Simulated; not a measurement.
# Nb2O8La2, r2SCAN: a self-consistent calculation at fixed positions

Program: an electronic-structure code (development build), plane waves with its own PAW datasets. The cell is disordered. It was generated, and needn't be a real material.

## Input

Lengths are in Å, energies in eV and positions fractional. Keys for the starting density, mixing and convergence are left out.

```yaml
crystal:
  lattice:
    - [5.427993, -0.44729, 0.116353]
    - [-0.49902, 6.093393, 0.555701]
    - [0.669425, 1.485036, 5.942004]
  atoms:
    - { symbol: Nb, position: [0.771261, 0.569638, 0.549098] }
    - { symbol: Nb, position: [0.173344, 0.298445, 0.499338] }
    - { symbol: O, position: [0.8172, 0.925455, 0.088621] }
    - { symbol: O, position: [0.088081, 0.146863, 0.921716] }
    - { symbol: O, position: [0.61182, 0.682894, 0.039225] }
    - { symbol: O, position: [0.532622, 0.958708, 0.88999] }
    - { symbol: O, position: [0.563451, 0.33946, 0.098248] }
    - { symbol: O, position: [0.728344, 0.213791, 0.913326] }
    - { symbol: O, position: [0.906336, 0.003064, 0.335511] }
    - { symbol: O, position: [0.379592, 0.358656, 0.809274] }
    - { symbol: La, position: [0.086138, 0.607977, 0.96934] }
    - { symbol: La, position: [0.361918, 0.881731, 0.342694] }
kpoints:
  mp_grid: { grid: [4, 3, 3], shift: [0.0, 0.0, 0.0] }
magnetization:
  spin_polarized: false
scf:
  occupations: { method: tetrahedron }
  lower_state_search: "off"
hamiltonian:
  pseudopotentials: { kind: paw }
  xc: r2scan
basis:
  ecutwfc: 500
```

## Result

- Free energy: -26182.0108 eV per cell, -2181.8342 eV per atom (its zero depends on the PAW datasets)
- Valence electrons: 96
- k-points at the start of the run: 19
- Spin: not polarised

Electrons near each atom are the smooth valence density's integral over a sphere (radii in Å: Nb 1.40, O 0.95, La 1.40). The spheres may overlap, only waves up to 11 Å⁻¹ are summed, and the values aren't ionic charges.

| Atom | Electrons |
|---|---|
| Nb 1 | 10.96 |
| Nb 2 | 10.97 |
| O 3 | 5.42 |
| O 4 | 5.41 |
| O 5 | 5.41 |
| O 6 | 5.40 |
| O 7 | 5.40 |
| O 8 | 5.36 |
| O 9 | 5.46 |
| O 10 | 5.48 |
| La 11 | 8.08 |
| La 12 | 8.14 |

Long-wave Fourier components of the smooth valence density, as the integral over the cell of the density times exp(-iG·r), in electrons:

| h k l | d, Å | Re | Im |
|---|---|---|---|
| 0 0 1 | 5.756 | 10.3 | -0.09 |
| 0 1 0 | 5.695 | -1.48 | -5.28 |
| 1 0 0 | 5.298 | -0.06 | 5.00 |
| 0 1 1 | 4.989 | 16.0 | -9.23 |
| 1 -1 0 | 4.355 | 10.4 | 3.38 |
| 1 0 1 | 4.280 | -6.06 | 6.39 |
| 1 -1 -1 | 3.694 | -7.62 | 5.10 |
| 1 0 -1 | 3.603 | -10.8 | 9.03 |
| 1 1 1 | 3.573 | 9.12 | 6.16 |
| 1 1 0 | 3.531 | -7.37 | -1.13 |
| 0 1 -1 | 3.495 | -1.38 | 8.86 |
| 1 -1 1 | 3.287 | -3.26 | 1.90 |
| 0 1 2 | 3.017 | -2.90 | 13.0 |
| 0 2 1 | 2.990 | 1.80 | -6.88 |

This state isn't known to be the ground state.
